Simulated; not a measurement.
# Ir6Sn5B2, a composed functional: a self-consistent calculation at fixed positions

Program: an electronic-structure code (development build), plane waves with its own PAW datasets. The cell is a known structure type with other elements put in, then strained and with its atoms displaced. It was generated, and needn't be a real material.

## Input

Lengths are in Å, energies in eV and positions fractional. Keys for the starting density, mixing and convergence are left out.

```yaml
crystal:
  lattice:
    - [6.555426, -0.023752, -0.026463]
    - [-3.298283, 5.55975, -0.025427]
    - [-0.022456, -0.037879, 5.594998]
  atoms:
    - { symbol: Ir, position: [0.246127, 0.000431, 0.246383] }
    - { symbol: Ir, position: [0.743295, 0.746504, 0.731899] }
    - { symbol: Ir, position: [0.026403, 0.231577, 0.25969] }
    - { symbol: Ir, position: [0.249505, 0.015043, 0.723778] }
    - { symbol: Ir, position: [0.746314, 0.762584, 0.266377] }
    - { symbol: Ir, position: [0.019213, 0.228378, 0.749011] }
    - { symbol: Sn, position: [0.37437, 0.686217, 0.552773] }
    - { symbol: Sn, position: [0.657004, 0.331696, 0.494009] }
    - { symbol: Sn, position: [0.977259, 0.614281, 0.005734] }
    - { symbol: Sn, position: [0.645048, 0.034377, 0.989414] }
    - { symbol: Sn, position: [0.40762, 0.431001, 0.986749] }
    - { symbol: B, position: [0.993528, 0.999329, 0.014995] }
    - { symbol: B, position: [0.992288, 0.004485, 0.480684] }
kpoints:
  mp_grid: { grid: [3, 3, 3], shift: [0.5, 0.0, 0.0] }
magnetization:
  spin_polarized: false
scf:
  occupations: { method: fermi_dirac }
  lower_state_search: "off"
hamiltonian:
  pseudopotentials: { kind: paw }
  xc: { exchange: { slater: 0.18, b88: 0.82 }, correlation: pbesol }
basis:
  ecutwfc: 420
```

## Result

- Free energy: -101884.6679 eV per cell, -7837.2821 eV per atom (its zero depends on the PAW datasets)
- Energy extrapolated to zero smearing: -101884.5963 eV per cell
- Valence electrons: 178
- k-points at the start of the run: 14
- Spin: not polarised

Electrons near each atom are the smooth valence density's integral over a sphere (radii in Å: Ir 1.40, Sn 1.40, B 1.15). The spheres may overlap, only waves up to 11 Å⁻¹ are summed, and the values aren't ionic charges.

| Atom | Electrons |
|---|---|
| Ir 1 | 16.43 |
| Ir 2 | 16.64 |
| Ir 3 | 16.78 |
| Ir 4 | 16.37 |
| Ir 5 | 16.67 |
| Ir 6 | 16.66 |
| Sn 7 | 12.48 |
| Sn 8 | 12.32 |
| Sn 9 | 12.56 |
| Sn 10 | 12.63 |
| Sn 11 | 12.67 |
| B 12 | 3.89 |
| B 13 | 4.25 |

Long-wave Fourier components of the smooth valence density, as its integral over the cell times exp(-iG·r), in electrons:

| h k l | d, Å | Re | Im |
|---|---|---|---|
| 1 -1 0 | 5.662 | 28.4 | 1.80 |
| 1 0 0 | 5.625 | 12.8 | 1.94 |
| 0 0 1 | 5.595 | 5.98 | 3.98 |
| 0 1 0 | 5.547 | 19.8 | -0.42 |
| 1 0 -1 | 3.995 | 4.96 | 5.77 |
| 1 -1 1 | 3.980 | -2.68 | 0.81 |
| 1 -1 -1 | 3.979 | 4.18 | 1.46 |
| 0 1 -1 | 3.967 | 1.38 | 1.19 |
| 1 0 1 | 3.939 | 8.74 | -2.96 |
| 0 1 1 | 3.912 | -1.55 | -3.92 |
| 2 -1 0 | 3.278 | -6.69 | 15.7 |
| 1 -2 0 | 3.231 | -11.2 | -18.5 |
| 1 1 0 | 3.211 | -9.08 | -25.2 |
| 2 -1 -1 | 2.838 | -25.3 | -21.4 |

This state isn't known to be the ground state.
